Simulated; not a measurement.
# Rh3Mn3DyAg, revPBE: a self-consistent calculation at fixed positions

Program: an electronic-structure code (development build), plane waves with its own PAW datasets. The cell is a stack of two films. It was generated, and needn't be a real material.

## Input

Lengths are in Å, energies in eV and positions fractional. Keys for the starting density, mixing and convergence are left out.

```yaml
crystal:
  lattice:
    - [3.348615, 0.039262, 0.034305]
    - [-0.046705, -3.992522, 0.052655]
    - [0.114887, -0.148237, 11.472515]
  atoms:
    - { symbol: Rh, position: [0.05619, 0.035076, 0.097466], spin: 1.0 }
    - { symbol: Rh, position: [0.054571, 0.517132, 0.28365], spin: -1.0 }
    - { symbol: Rh, position: [0.063449, 0.99498, 0.479418], spin: 1.0 }
    - { symbol: Mn, position: [0.588979, 0.499751, 0.099258], spin: -4.5 }
    - { symbol: Mn, position: [0.451069, 0.014226, 0.310983], spin: 4.5 }
    - { symbol: Mn, position: [0.537533, 0.49776, 0.505156], spin: -4.5 }
    - { symbol: Dy, position: [0.786257, 0.784153, 0.84629], spin: 5.0 }
    - { symbol: Ag, position: [0.369094, 0.213053, 0.724452] }
kpoints:
  mp_grid: { grid: [5, 5, 2], shift: [0.0, 0.5, 0.0] }
magnetization:
  spin_polarized: true
scf:
  occupations: { method: fermi_dirac, width: 0.0334 }
hamiltonian:
  pseudopotentials: { kind: paw }
  xc: revpbe
basis:
  ecutwfc: 420
```

## Result

- Free energy: -49139.3787 eV per cell, -6142.4223 eV per atom (its zero depends on the PAW datasets)
- Energy extrapolated to zero smearing: -49139.3513 eV per cell
- Valence electrons: 135
- k-points at the start of the run: 26
- Spin: collinear
- Total spin moment of the cell: about 0.1 μB

Electrons near each atom are the smooth valence density's integral over a sphere (radii in Å: Rh 1.40, Mn 1.40, Dy 1.40, Ag 1.40). The spheres may overlap, only waves up to 11 Å⁻¹ are summed, and the values aren't ionic charges. The spin moments are the program's own, from other spheres that don't overlap.

| Atom | Electrons | Spin moment, μB |
|---|---|---|
| Rh 1 | 16.18 | -0.20 |
| Rh 2 | 16.28 | 0.04 |
| Rh 3 | 16.29 | -0.03 |
| Mn 4 | 14.29 | -3.62 |
| Mn 5 | 14.57 | 3.25 |
| Mn 6 | 14.13 | -3.87 |
| Dy 7 | 17.85 | 4.56 |
| Ag 8 | 18.14 | -0.01 |

Long-wave Fourier components of the smooth valence density, as its integral over the cell times exp(-iG·r), in electrons:

| h k l | d, Å | Re | Im |
|---|---|---|---|
| 0 0 1 | 11.468 | -6.49 | -15.2 |
| 0 0 2 | 5.734 | -8.16 | 2.35 |
| 0 1 0 | 3.991 | 7.44 | -2.28 |
| 0 0 3 | 3.823 | -19.4 | -21.6 |
| 0 1 1 | 3.800 | 0.41 | 13.0 |
| 0 1 -1 | 3.738 | -1.87 | 2.78 |
| 1 0 0 | 3.347 | -4.02 | -4.30 |
| 0 1 2 | 3.317 | -19.4 | 14.7 |
| 0 1 -2 | 3.236 | 17.6 | -1.30 |
| 1 0 1 | 3.231 | -1.18 | 4.34 |
| 1 0 -1 | 3.196 | 13.4 | 23.9 |
| 1 0 2 | 2.917 | -2.43 | 13.3 |
| 0 0 4 | 2.867 | 10.8 | -27.4 |
| 1 0 -2 | 2.865 | 12.4 | 4.06 |

This state isn't known to be the ground state. An open f shell has many self-consistent states, and a run often ends in a higher one.
